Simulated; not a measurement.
# Os4Sc2, a composed functional: a self-consistent calculation at fixed positions

Program: an electronic-structure code (development build), plane waves with its own PAW datasets. The cell is a known structure type with other elements put in, at an estimated volume. It was generated, and needn't be a real material.

## Input

Lengths are in Å, energies in eV and positions fractional. Keys for the starting density, mixing and convergence are left out.

```yaml
crystal:
  lattice:
    - [0.0, 3.613893, 3.613893]
    - [3.613893, 0.0, 3.613893]
    - [3.613893, 3.613893, 0.0]
  atoms:
    - { symbol: Os, position: [0.625, 0.625, 0.625] }
    - { symbol: Os, position: [0.125, 0.625, 0.625] }
    - { symbol: Os, position: [0.625, 0.625, 0.125] }
    - { symbol: Os, position: [0.625, 0.125, 0.625] }
    - { symbol: Sc, position: [0.0, 0.0, 0.0] }
    - { symbol: Sc, position: [0.25, 0.25, 0.25] }
kpoints:
  mp_grid: { grid: [3, 3, 3], shift: [0, 0, 0] }
magnetization:
  spin_polarized: false
scf:
  occupations: { method: gaussian, width: 0.0123 }
hamiltonian:
  pseudopotentials: { kind: paw }
  xc:
    exchange: pbe
    correlation: pbe
    exx: { coeff: 0.246, omega: 0.167 }
basis:
  ecutwfc: 420
```

## Result

The hybrid ran on the mesh above. Its free energy and density were then corrected to a 4×4×4 mesh, by adding the change that a PBE run showed between the two meshes.

- Free energy: -49816.8612 eV per cell, -8302.8102 eV per atom (its zero depends on the PAW datasets)
- Valence electrons: 86
- k-points at the start of the run: 4
- Spin: not polarised

Electrons near each atom are the smooth valence density's integral over a sphere (radii in Å: Os 1.40, Sc 1.40). The spheres may overlap, only waves up to 11 Å⁻¹ are summed, and the values aren't ionic charges.

| Atom | Electrons |
|---|---|
| Os 1 | 15.31 |
| Os 2 | 15.31 |
| Os 3 | 15.31 |
| Os 4 | 15.31 |
| Sc 5 | 9.63 |
| Sc 6 | 9.63 |

Long-wave Fourier components of the smooth valence density, as the integral over the cell of the density times exp(-iG·r), in electrons:

| h k l | d, Å | Re | Im |
|---|---|---|---|
| 0 0 1 | 4.173 | -8.69 | 8.69 |
| 0 1 0 | 4.173 | -8.69 | 8.69 |
| 1 0 0 | 4.173 | -8.69 | 8.69 |
| 1 1 1 | 4.173 | -8.69 | -8.69 |
| 0 1 -1 | 2.555 | 10.7 | 0.00 |
| 1 0 -1 | 2.555 | 10.7 | 0.00 |
| 1 1 2 | 2.555 | 10.7 | 0.00 |
| 1 2 1 | 2.555 | 10.7 | 0.00 |
| 1 -1 0 | 2.555 | 10.7 | 0.00 |
| 2 1 1 | 2.555 | 10.7 | 0.00 |
| 0 1 2 | 2.179 | 12.8 | 12.8 |
| 0 2 1 | 2.179 | 12.8 | 12.8 |
| 1 0 2 | 2.179 | 12.8 | 12.8 |
| 1 1 -1 | 2.179 | 12.8 | -12.8 |

This state isn't known to be the ground state.
